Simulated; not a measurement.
# FeF6Rb2Na, r2SCAN +U: a self-consistent calculation at fixed positions

Program: an electronic-structure code (development build), plane waves with its own PAW datasets. The cell is strained, with displaced atoms. It was generated, and needn't be a real material.

## Input

Lengths are in Å, energies in eV and positions fractional. Keys for the starting density, mixing and convergence are left out.

```yaml
crystal:
  lattice:
    - [-0.045351, 4.363503, 4.249773]
    - [4.272354, 0.025873, 4.178549]
    - [4.32542, 4.345344, -0.027193]
  atoms:
    - { symbol: Fe, position: [0.998649, 0.996153, 0.006322] }
    - { symbol: F, position: [0.765256, 0.222053, 0.231608] }
    - { symbol: F, position: [0.232516, 0.770927, 0.220797] }
    - { symbol: F, position: [0.222014, 0.783214, 0.768139] }
    - { symbol: F, position: [0.770748, 0.224347, 0.77532] }
    - { symbol: F, position: [0.233271, 0.22783, 0.769805] }
    - { symbol: F, position: [0.769722, 0.769383, 0.221889] }
    - { symbol: Rb, position: [0.245658, 0.247425, 0.247587] }
    - { symbol: Rb, position: [0.747177, 0.756159, 0.745638] }
    - { symbol: Na, position: [0.499781, 0.497657, 0.503172] }
kpoints:
  mp_grid: { grid: [4, 4, 4], shift: [0.0, 0.5, 0.0] }
magnetization:
  spin_polarized: true
scf:
  occupations: { method: fermi_dirac }
hamiltonian:
  pseudopotentials: { kind: paw }
  xc: r2scan
  hubbard:
    projectors: all-electron-ortho-atomic
    sites:
      - { species: Fe, l: d, u_eff: 3.55 }
      - { species: F, l: p, u_eff: 0.0 }
    v: [{ species: [Fe, F], l: [d, p], v: 0.24, r_cut: 2.313 }]
total_charge: -2
basis:
  ecutwfc: 500
```

## Result

- Free energy: -17384.1978 eV per cell, -1738.4198 eV per atom (its zero depends on the PAW datasets)
- Energy extrapolated to zero smearing: -17384.1537 eV per cell
- Valence electrons: 87
- k-points at the start of the run: 32
- Spin: collinear
- Total spin moment of the cell: about -3.5 μB

Electrons near each atom are the smooth valence density's integral over a sphere (radii in Å: Fe 1.40, F 0.96, Rb 1.40, Na 1.40). The spheres may overlap, only waves up to 11 Å⁻¹ are summed, and the values aren't ionic charges. The spin moments are the program's own, from other spheres that don't overlap.

| Atom | Electrons | Spin moment, μB |
|---|---|---|
| Fe 1 | 16.47 | -2.93 |
| F 2 | 6.78 | -0.03 |
| F 3 | 6.79 | -0.03 |
| F 4 | 6.78 | -0.03 |
| F 5 | 6.78 | -0.02 |
| F 6 | 6.78 | -0.03 |
| F 7 | 6.79 | -0.03 |
| Rb 8 | 7.52 | 0.00 |
| Rb 9 | 7.52 | 0.00 |
| Na 10 | 8.46 | -0.01 |

Long-wave Fourier components of the smooth valence density, as its integral over the cell times exp(-iG·r), in electrons:

| h k l | d, Å | Re | Im |
|---|---|---|---|
| 1 0 0 | 5.013 | 11.0 | 0.15 |
| 0 0 1 | 4.985 | 11.7 | -0.31 |
| 1 1 1 | 4.942 | 11.1 | 0.04 |
| 0 1 0 | 4.902 | 12.5 | 0.21 |
| 1 0 1 | 4.341 | 22.3 | -0.36 |
| 0 1 1 | 4.321 | 22.4 | 0.62 |
| 1 1 0 | 4.227 | 22.2 | 0.78 |
| 1 1 2 | 3.066 | 16.6 | -0.25 |
| 1 -1 0 | 3.059 | 16.6 | -0.52 |
| 1 0 -1 | 3.057 | 16.4 | 0.42 |
| 2 1 1 | 3.044 | 16.1 | 0.94 |
| 0 1 -1 | 3.013 | 16.3 | 0.66 |
| 1 2 1 | 2.987 | 16.2 | 0.34 |
| 2 0 1 | 2.622 | 2.62 | 0.02 |

This state isn't known to be the ground state.
